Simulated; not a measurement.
# K3Zn2As4, r2SCAN: a self-consistent calculation at fixed positions

Program: an electronic-structure code (development build), plane waves with its own PAW datasets. The cell is a known structure type with other elements put in, at an estimated volume, with no exact symmetry. It was generated, and needn't be a real material.

## Input

Lengths are in Å, energies in eV and positions fractional. Keys for the starting density, mixing and convergence are left out.

```yaml
crystal:
  lattice:
    - [0.01970096, 4.53120184, -0.01138999]
    - [8.50681252, -2.2285486, 0.01820228]
    - [2.85003402, 0.02926863, -6.73243956]
  atoms:
    - { symbol: K, position: [0.149545, 0.280712, 0.418443] }
    - { symbol: K, position: [0.860033, 0.717767, 0.571266] }
    - { symbol: K, position: [0.01313, 0.994118, 0.00432] }
    - { symbol: Zn, position: [0.331622, 0.656173, 0.961119] }
    - { symbol: Zn, position: [0.669719, 0.328261, 0.040436] }
    - { symbol: As, position: [0.219334, 0.420077, 0.833833] }
    - { symbol: As, position: [0.815978, 0.588069, 0.149106] }
    - { symbol: As, position: [0.501398, 0.971578, 0.676255] }
    - { symbol: As, position: [0.505536, 0.019033, 0.320324] }
kpoints:
  mp_grid: { grid: [4, 3, 3], shift: [0.5, 0.0, 0.0] }
magnetization:
  spin_polarized: false
scf:
  occupations: { method: fermi_dirac, width: 0.0131 }
  lower_state_search: "off"
hamiltonian:
  pseudopotentials: { kind: paw }
  xc: r2scan
basis:
  ecutwfc: 500
```

## Result

- Free energy: -30740.0020 eV per cell, -3415.5558 eV per atom (its zero depends on the PAW datasets)
- Energy extrapolated to zero smearing: -30739.9993 eV per cell
- Valence electrons: 111
- k-points at the start of the run: 18
- Spin: not polarised

Electrons near each atom are the smooth valence density's integral over a sphere (radii in Å: K 1.40, Zn 1.40, As 1.40). The spheres may overlap, only waves up to 11 Å⁻¹ are summed, and the values aren't ionic charges.

| Atom | Electrons |
|---|---|
| K 1 | 7.83 |
| K 2 | 7.84 |
| K 3 | 7.88 |
| Zn 4 | 11.18 |
| Zn 5 | 11.11 |
| As 6 | 13.96 |
| As 7 | 13.97 |
| As 8 | 13.92 |
| As 9 | 13.95 |

Long-wave Fourier components of the smooth valence density, as its integral over the cell times exp(-iG·r), in electrons:

| h k l | d, Å | Re | Im |
|---|---|---|---|
| 0 1 0 | 7.848 | -3.26 | 1.16 |
| 0 0 1 | 6.737 | 18.4 | -0.07 |
| 0 1 1 | 6.513 | -29.0 | -1.44 |
| 1 0 0 | 4.360 | -12.2 | -1.01 |
| 1 -1 0 | 4.346 | -13.6 | 0.22 |
| 0 1 -1 | 4.345 | -20.2 | 1.49 |
| 0 2 1 | 4.167 | -13.0 | -0.77 |
| 0 2 0 | 3.924 | 19.5 | 0.20 |
| 1 0 1 | 3.865 | 22.9 | -2.05 |
| 1 -1 -1 | 3.836 | 24.1 | -3.37 |
| 0 1 2 | 3.652 | 5.07 | 0.76 |
| 1 -1 1 | 3.492 | -18.0 | 0.12 |
| 1 0 -1 | 3.486 | -13.2 | 1.78 |
| 1 1 1 | 3.442 | 20.9 | 2.33 |

This state isn't known to be the ground state.
